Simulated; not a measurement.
# Rh3Ta, PBE +U: a self-consistent calculation at fixed positions

Program: an electronic-structure code (development build), plane waves with its own PAW datasets. The cell is strained, with displaced atoms. It was generated, and needn't be a real material.

## Input

Lengths are in Å, energies in eV and positions fractional. Keys for the starting density, mixing and convergence are left out.

```yaml
crystal:
  lattice:
    - [3.959719, 0.106913, -0.035852]
    - [0.106913, 3.908337, 0.05909]
    - [-0.035852, 0.05909, 3.908115]
  atoms:
    - { symbol: Rh, position: [0.040463, 0.425694, 0.497512] }
    - { symbol: Rh, position: [0.522614, 0.987206, 0.546843] }
    - { symbol: Rh, position: [0.483674, 0.468474, 0.950602] }
    - { symbol: Ta, position: [0.003295, 0.970681, 0.990556] }
kpoints:
  mp_grid: { grid: [5, 5, 5], shift: [0.0, 0.0, 0.0] }
magnetization:
  spin_polarized: false
scf:
  occupations: { method: cold, width: 0.0547 }
  lower_state_search: "off"
hamiltonian:
  pseudopotentials: { kind: paw }
  xc: pbe
  hubbard:
    projectors: all-electron-ortho-atomic
    sites: [{ species: Ta, l: d, u_eff: 2.1 }]
basis:
  ecutwfc: 420
```

## Result

- Free energy: -29139.7050 eV per cell, -7284.9262 eV per atom (its zero depends on the PAW datasets)
- Energy extrapolated to zero smearing: -29139.7049 eV per cell
- Valence electrons: 64
- k-points at the start of the run: 63
- Spin: not polarised

Electrons near each atom are the smooth valence density's integral over a sphere (radii in Å: Rh 1.40, Ta 1.40). The spheres may overlap, only waves up to 11 Å⁻¹ are summed, and the values aren't ionic charges.

| Atom | Electrons |
|---|---|
| Rh 1 | 16.54 |
| Rh 2 | 16.58 |
| Rh 3 | 16.55 |
| Ta 4 | 11.24 |

Eigenvalues of the Hubbard occupation matrices (for one spin):

- Ta 4 5d: 0.32 0.33 0.40 0.41 0.42

Long-wave Fourier components of the smooth valence density, as its integral over the cell times exp(-iG·r), in electrons:

| h k l | d, Å | Re | Im |
|---|---|---|---|
| 1 0 0 | 3.955 | -4.63 | -2.90 |
| 0 0 1 | 3.906 | -4.48 | 7.94 |
| 0 1 0 | 3.903 | -2.98 | -5.74 |
| 1 1 0 | 2.857 | -4.41 | 2.48 |
| 1 0 -1 | 2.807 | -3.67 | 5.79 |
| 0 1 1 | 2.805 | -3.93 | 3.40 |
| 1 0 1 | 2.752 | -3.90 | -5.59 |
| 0 1 -1 | 2.719 | -4.33 | 2.44 |
| 1 -1 0 | 2.705 | -1.54 | 6.55 |
| 1 1 1 | 2.316 | 26.6 | 4.66 |
| 1 1 -1 | 2.297 | 28.2 | 3.83 |
| 1 -1 -1 | 2.261 | 25.1 | -8.97 |
| 1 -1 1 | 2.188 | 23.7 | -7.61 |
| 2 0 0 | 1.977 | 21.6 | -3.83 |

This state isn't known to be the ground state.
